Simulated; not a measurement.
# Sm3In, PBE: a self-consistent calculation at fixed positions

Program: an electronic-structure code (development build), plane waves with its own PAW datasets. The cell matches entry 1539139 of the Crystallography Open Database, at 0.976 times its volume per atom.

## Input

Lengths are in Å, energies in eV and positions fractional. Keys for the starting density, mixing and convergence are left out.

```yaml
crystal:
  lattice:
    - [4.86062156, 0.0, 0.0]
    - [0.0, 4.86062156, 0.0]
    - [0.0, 0.0, 4.86062156]
  atoms:
    - { symbol: Sm, position: [0.0, 0.5, 0.5] }
    - { symbol: Sm, position: [0.5, 0.0, 0.5] }
    - { symbol: Sm, position: [0.5, 0.5, 0.0] }
    - { symbol: In, position: [0.0, 0.0, 0.0] }
kpoints:
  mp_grid: { grid: [4, 4, 4], shift: [0.5, 0.5, 0.5] }
magnetization:
  spin_polarized: true
scf:
  occupations: { method: fermi_dirac }
hamiltonian:
  pseudopotentials: { kind: paw }
  xc: pbe
basis:
  ecutwfc: 420
```

## Result

- Free energy: -30332.6311 eV per cell, -7583.1578 eV per atom (its zero depends on the PAW datasets)
- Energy extrapolated to zero smearing: -30332.3155 eV per cell
- Valence electrons: 61
- k-points at the start of the run: 4
- Spin: collinear
- Total spin moment of the cell: about 18.6 μB

Electrons near each atom are the smooth valence density's integral over a sphere (radii in Å: Sm 1.40, In 1.40). The spheres may overlap, only waves up to 11 Å⁻¹ are summed, and the values aren't ionic charges. The spin moments are the program's own, from other spheres that don't overlap.

| Atom | Electrons | Spin moment, μB |
|---|---|---|
| Sm 1 | 13.84 | 5.92 |
| Sm 2 | 13.84 | 5.92 |
| Sm 3 | 13.84 | 5.92 |
| In 4 | 11.54 | -0.05 |

Long-wave Fourier components of the smooth valence density, as its integral over the cell times exp(-iG·r), in electrons:

| h k l | d, Å | Re | Im |
|---|---|---|---|
| 0 0 1 | 4.861 | -1.85 | 0.00 |
| 0 1 0 | 4.861 | -1.85 | 0.00 |
| 1 0 0 | 4.861 | -1.85 | 0.00 |
| 0 1 1 | 3.437 | -1.33 | 0.00 |
| 0 1 -1 | 3.437 | -1.33 | 0.00 |
| 1 0 1 | 3.437 | -1.33 | 0.00 |
| 1 0 -1 | 3.437 | -1.33 | 0.00 |
| 1 1 0 | 3.437 | -1.33 | 0.00 |
| 1 -1 0 | 3.437 | -1.33 | 0.00 |
| 1 1 1 | 2.806 | 31.5 | 0.00 |
| 1 1 -1 | 2.806 | 31.5 | 0.00 |
| 1 -1 1 | 2.806 | 31.5 | 0.00 |
| 1 -1 -1 | 2.806 | 31.5 | 0.00 |
| 0 0 2 | 2.430 | 26.9 | 0.00 |

This state isn't known to be the ground state. An open f shell has many self-consistent states, and a run often ends in a higher one.
